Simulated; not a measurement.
# NiZr, a composed functional: a self-consistent calculation at fixed positions

Program: an electronic-structure code (development build), plane waves with its own PAW datasets. The cell is a known structure type with other elements put in, at an estimated volume. It was generated, and needn't be a real material.

## Input

Lengths are in Å, energies in eV and positions fractional. Keys for the starting density, mixing and convergence are left out.

```yaml
crystal:
  lattice:
    - [3.06869291, 0.0, 0.0]
    - [0.0, 3.06869291, 0.0]
    - [0.0, 0.0, 3.06869291]
  atoms:
    - { symbol: Ni, position: [0.5, 0.5, 0.5], spin: 2.0 }
    - { symbol: Zr, position: [0.0, 0.0, 0.0], spin: 0.0 }
kpoints:
  mp_grid: { grid: [6, 6, 6], shift: [0, 0, 0] }
magnetization:
  spin_polarized: true
scf:
  occupations: { method: fermi_dirac, width: 0.0191 }
hamiltonian:
  pseudopotentials: { kind: paw }
  xc: { exchange: pbesol, correlation: pbesol, exx: { coeff: 0.445 } }
basis:
  ecutwfc: 420
```

## Result

- Free energy: -9980.4125 eV per cell, -4990.2062 eV per atom (its zero depends on the PAW datasets)
- Energy extrapolated to zero smearing: -9980.4125 eV per cell
- Valence electrons: 30
- k-points at the start of the run: 20
- Spin: collinear
- Total spin moment of the cell: about 2.0 μB

Electrons near each atom are the smooth valence density's integral over a sphere (radii in Å: Ni 1.38, Zr 1.40). The spheres may overlap, only waves up to 11 Å⁻¹ are summed, and the values aren't ionic charges. The spin moments are the program's own, from other spheres that don't overlap.

| Atom | Electrons | Spin moment, μB |
|---|---|---|
| Ni 1 | 17.86 | 1.50 |
| Zr 2 | 10.42 | 0.35 |

Long-wave Fourier components of the smooth valence density, as the integral over the cell of the density times exp(-iG·r), in electrons:

| h k l | d, Å | Re | Im |
|---|---|---|---|
| 0 0 1 | 3.069 | -7.65 | 0.00 |
| 0 1 0 | 3.069 | -7.65 | 0.00 |
| 1 0 0 | 3.069 | -7.65 | 0.00 |
| 0 1 1 | 2.170 | 14.7 | 0.00 |
| 0 1 -1 | 2.170 | 14.7 | 0.00 |
| 1 0 1 | 2.170 | 14.7 | 0.00 |
| 1 0 -1 | 2.170 | 14.7 | 0.00 |
| 1 1 0 | 2.170 | 14.7 | 0.00 |
| 1 -1 0 | 2.170 | 14.7 | 0.00 |
| 1 1 1 | 1.772 | -6.88 | 0.00 |
| 1 1 -1 | 1.772 | -6.88 | 0.00 |
| 1 -1 1 | 1.772 | -6.88 | 0.00 |
| 1 -1 -1 | 1.772 | -6.88 | 0.00 |
| 0 0 2 | 1.534 | 9.62 | 0.00 |

This state isn't known to be the ground state.
